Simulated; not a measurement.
# F6SnAg, a composed functional: a self-consistent calculation at fixed positions

Program: an electronic-structure code (development build), plane waves with its own PAW datasets. The cell is a known structure type with other elements put in, then strained and with its atoms displaced. It was generated, and needn't be a real material.

## Input

Lengths are in Å, energies in eV and positions fractional. Keys for the starting density, mixing and convergence are left out.

```yaml
crystal:
  lattice:
    - [3.019617, 1.454847, 4.209464]
    - [-2.460311, 4.585132, 0.07318]
    - [-2.772169, 1.54772, 4.364292]
  atoms:
    - { symbol: F, position: [0.755189, 0.258551, 0.112209] }
    - { symbol: F, position: [0.25213, 0.754813, 0.87285] }
    - { symbol: F, position: [0.744559, 0.61597, 0.519303] }
    - { symbol: F, position: [0.263953, 0.391256, 0.466547] }
    - { symbol: Sn, position: [0.502372, 0.509455, 0.990066] }
    - { symbol: Ag, position: [0.999003, 0.002832, 0.99929] }
    - { symbol: F, position: [0.248115, 0.120643, 0.10997] }
    - { symbol: F, position: [0.748333, 0.866564, 0.891867] }
kpoints:
  mp_grid: { grid: [4, 4, 5], shift: [0.0, 0.0, 0.5] }
magnetization:
  spin_polarized: false
scf:
  occupations: { method: fermi_dirac, width: 0.0203 }
  lower_state_search: "off"
hamiltonian:
  pseudopotentials: { kind: paw }
  xc: { exchange: r2scan, correlation: pbe }
basis:
  ecutwfc: 500
```

## Result

- Free energy: -18499.2585 eV per cell, -2312.4073 eV per atom (its zero depends on the PAW datasets)
- Energy extrapolated to zero smearing: -18499.2560 eV per cell
- Valence electrons: 75
- k-points at the start of the run: 42
- Spin: not polarised

Electrons near each atom are the smooth valence density's integral over a sphere (radii in Å: F 0.96, Sn 1.40, Ag 1.40). The spheres may overlap, only waves up to 11 Å⁻¹ are summed, and the values aren't ionic charges.

| Atom | Electrons |
|---|---|
| F 1 | 6.80 |
| F 2 | 6.81 |
| F 3 | 6.75 |
| F 4 | 6.75 |
| Sn 5 | 12.62 |
| Ag 6 | 18.55 |
| F 7 | 6.81 |
| F 8 | 6.83 |

Long-wave Fourier components of the smooth valence density, as its integral over the cell times exp(-iG·r), in electrons:

| h k l | d, Å | Re | Im |
|---|---|---|---|
| 1 0 0 | 4.663 | 4.50 | 0.27 |
| 0 1 1 | 4.456 | 5.71 | -0.06 |
| 0 1 0 | 4.287 | 4.06 | 0.89 |
| 1 0 1 | 4.286 | 4.54 | -0.15 |
| 0 0 1 | 4.032 | 30.5 | 0.48 |
| 1 -1 0 | 3.754 | 28.5 | 0.24 |
| 1 1 1 | 3.709 | 28.8 | -0.96 |
| 1 -1 -1 | 2.887 | 14.1 | 0.50 |
| 1 1 0 | 2.775 | 16.0 | -1.46 |
| 1 1 2 | 2.686 | 2.30 | -0.33 |
| 2 0 1 | 2.679 | 13.8 | 0.20 |
| 1 -1 1 | 2.627 | 6.44 | 0.33 |
| 0 2 1 | 2.599 | 4.70 | -0.98 |
| 1 0 -1 | 2.495 | 5.77 | 0.96 |

This state isn't known to be the ground state.
